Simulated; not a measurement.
# Ag4S6Ge2, a composed functional: a self-consistent calculation at fixed positions

Program: an electronic-structure code (development build), plane waves with its own PAW datasets. The cell is strained, with displaced atoms. It was generated, and needn't be a real material.

## Input

Lengths are in Å, energies in eV and positions fractional. Keys for the starting density, mixing and convergence are left out.

```yaml
crystal:
  lattice:
    - [5.354599, 3.5417, -0.331255]
    - [5.394842, -3.608729, -0.04695]
    - [0.203488, 0.254785, -6.149805]
  atoms:
    - { symbol: Ag, position: [0.00704, 0.314315, 0.032525] }
    - { symbol: Ag, position: [0.994305, 0.70106, 0.538942] }
    - { symbol: Ag, position: [0.69652, 0.997544, 0.009646] }
    - { symbol: Ag, position: [0.288611, 0.000399, 0.524337] }
    - { symbol: S, position: [0.313655, 0.714107, 0.653929] }
    - { symbol: S, position: [0.68287, 0.306985, 0.184461] }
    - { symbol: S, position: [0.941048, 0.334173, 0.583421] }
    - { symbol: S, position: [0.056199, 0.658895, 0.105115] }
    - { symbol: S, position: [0.670615, 0.043355, 0.587106] }
    - { symbol: S, position: [0.329853, 0.934134, 0.085152] }
    - { symbol: Ge, position: [0.392646, 0.61075, 0.045623] }
    - { symbol: Ge, position: [0.590028, 0.403107, 0.55173] }
kpoints:
  mp_grid: { grid: [3, 3, 3], shift: [0.0, 0.5, 0.5] }
magnetization:
  spin_polarized: false
scf:
  occupations: { method: cold, width: 0.1304 }
  lower_state_search: "off"
hamiltonian:
  pseudopotentials: { kind: paw }
  xc: { exchange: { slater: 0.24, rpbe: 0.76 }, correlation: pbesol }
basis:
  ecutwfc: 420
```

## Result

- Free energy: -44169.3182 eV per cell, -3680.7765 eV per atom (its zero depends on the PAW datasets)
- Energy extrapolated to zero smearing: -44169.3182 eV per cell
- Valence electrons: 140
- k-points at the start of the run: 14
- Spin: not polarised

Electrons near each atom are the smooth valence density's integral over a sphere (radii in Å: Ag 1.40, S 1.32, Ge 1.40). The spheres may overlap, only waves up to 11 Å⁻¹ are summed, and the values aren't ionic charges.

| Atom | Electrons |
|---|---|
| Ag 1 | 18.24 |
| Ag 2 | 18.25 |
| Ag 3 | 18.19 |
| Ag 4 | 18.50 |
| S 5 | 6.12 |
| S 6 | 5.66 |
| S 7 | 5.49 |
| S 8 | 5.58 |
| S 9 | 5.47 |
| S 10 | 5.63 |
| Ge 11 | 13.63 |
| Ge 12 | 13.50 |

Long-wave Fourier components of the smooth valence density, as the integral over the cell of the density times exp(-iG·r), in electrons:

| h k l | d, Å | Re | Im |
|---|---|---|---|
| 0 0 1 | 6.124 | -0.67 | 1.72 |
| 0 1 0 | 5.984 | 3.72 | 2.40 |
| 1 0 0 | 5.896 | 4.69 | -1.60 |
| 1 1 0 | 5.365 | 7.63 | -0.21 |
| 1 0 1 | 4.491 | -0.73 | 10.1 |
| 0 1 -1 | 4.346 | 2.78 | -12.4 |
| 0 1 1 | 4.217 | -4.52 | -8.29 |
| 1 1 1 | 4.181 | -5.50 | 0.83 |
| 1 0 -1 | 4.040 | -0.75 | 10.8 |
| 1 1 -1 | 3.904 | -0.93 | 1.20 |
| 1 -1 0 | 3.566 | -26.2 | 0.05 |
| 1 2 0 | 3.218 | -46.8 | 2.09 |
| 1 -1 1 | 3.197 | 3.15 | 60.3 |
| 2 1 0 | 3.177 | -55.5 | -2.84 |

This state isn't known to be the ground state.
